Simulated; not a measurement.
# Fe2Ti2O6, r2SCAN: a self-consistent calculation at fixed positions

Program: an electronic-structure code (development build), plane waves with its own PAW datasets. The cell matches entry 9010912 of the Crystallography Open Database, at 1.003 times its volume per atom.

## Input

Lengths are in Å, energies in eV and positions fractional. Keys for the starting density, mixing and convergence are left out.

```yaml
crystal:
  lattice:
    - [2.54675127, 1.47036958, 4.70198728]
    - [-2.54675127, 1.47036958, 4.70198728]
    - [0.0, -2.94073917, 4.70198728]
  atoms:
    - { symbol: Fe, position: [0.35543, 0.35543, 0.35543] }
    - { symbol: Fe, position: [0.64457, 0.64457, 0.64457] }
    - { symbol: Ti, position: [0.14643, 0.14643, 0.14643] }
    - { symbol: Ti, position: [0.85357, 0.85357, 0.85357] }
    - { symbol: O, position: [0.56215, 0.95132, 0.22147] }
    - { symbol: O, position: [0.22147, 0.56215, 0.95132] }
    - { symbol: O, position: [0.95132, 0.22147, 0.56215] }
    - { symbol: O, position: [0.43785, 0.04868, 0.77853] }
    - { symbol: O, position: [0.77853, 0.43785, 0.04868] }
    - { symbol: O, position: [0.04868, 0.77853, 0.43785] }
kpoints:
  mp_grid: { grid: [4, 4, 4], shift: [0.5, 0.5, 0.5] }
magnetization:
  spin_polarized: false
scf:
  occupations: { method: fermi_dirac, width: 0.0321 }
  lower_state_search: "off"
hamiltonian:
  pseudopotentials: { kind: paw }
  xc: r2scan
basis:
  ecutwfc: 500
```

## Result

- Free energy: -17398.1870 eV per cell, -1739.8187 eV per atom (its zero depends on the PAW datasets)
- Energy extrapolated to zero smearing: -17398.1870 eV per cell
- Valence electrons: 92
- k-points at the start of the run: 12
- Spin: not polarised

Electrons near each atom are the smooth valence density's integral over a sphere (radii in Å: Fe 1.40, Ti 1.40, O 0.95). The spheres may overlap, only waves up to 11 Å⁻¹ are summed, and the values aren't ionic charges.

| Atom | Electrons |
|---|---|
| Fe 1 | 15.50 |
| Fe 2 | 15.50 |
| Ti 3 | 11.96 |
| Ti 4 | 11.96 |
| O 5 | 5.76 |
| O 6 | 5.76 |
| O 7 | 5.76 |
| O 8 | 5.76 |
| O 9 | 5.76 |
| O 10 | 5.76 |

Long-wave Fourier components of the smooth valence density, as its integral over the cell times exp(-iG·r), in electrons:

| h k l | d, Å | Re | Im |
|---|---|---|---|
| 1 1 1 | 4.702 | 4.56 | 0.00 |
| 0 0 1 | 4.210 | -3.32 | 0.00 |
| 1 0 0 | 4.210 | -3.32 | 0.00 |
| 0 1 0 | 4.210 | -3.32 | 0.00 |
| 1 0 1 | 3.740 | -13.7 | 0.00 |
| 0 1 1 | 3.740 | -13.7 | 0.00 |
| 1 1 0 | 3.740 | -13.7 | 0.00 |
| 1 1 2 | 2.755 | -28.1 | 0.00 |
| 2 1 1 | 2.755 | -28.1 | 0.00 |
| 1 2 1 | 2.755 | -28.1 | 0.00 |
| 0 1 -1 | 2.547 | 21.6 | 0.00 |
| 1 0 -1 | 2.547 | 21.6 | 0.00 |
| 1 -1 0 | 2.547 | 21.6 | 0.00 |
| 2 1 2 | 2.377 | 0.92 | 0.00 |

This state isn't known to be the ground state.
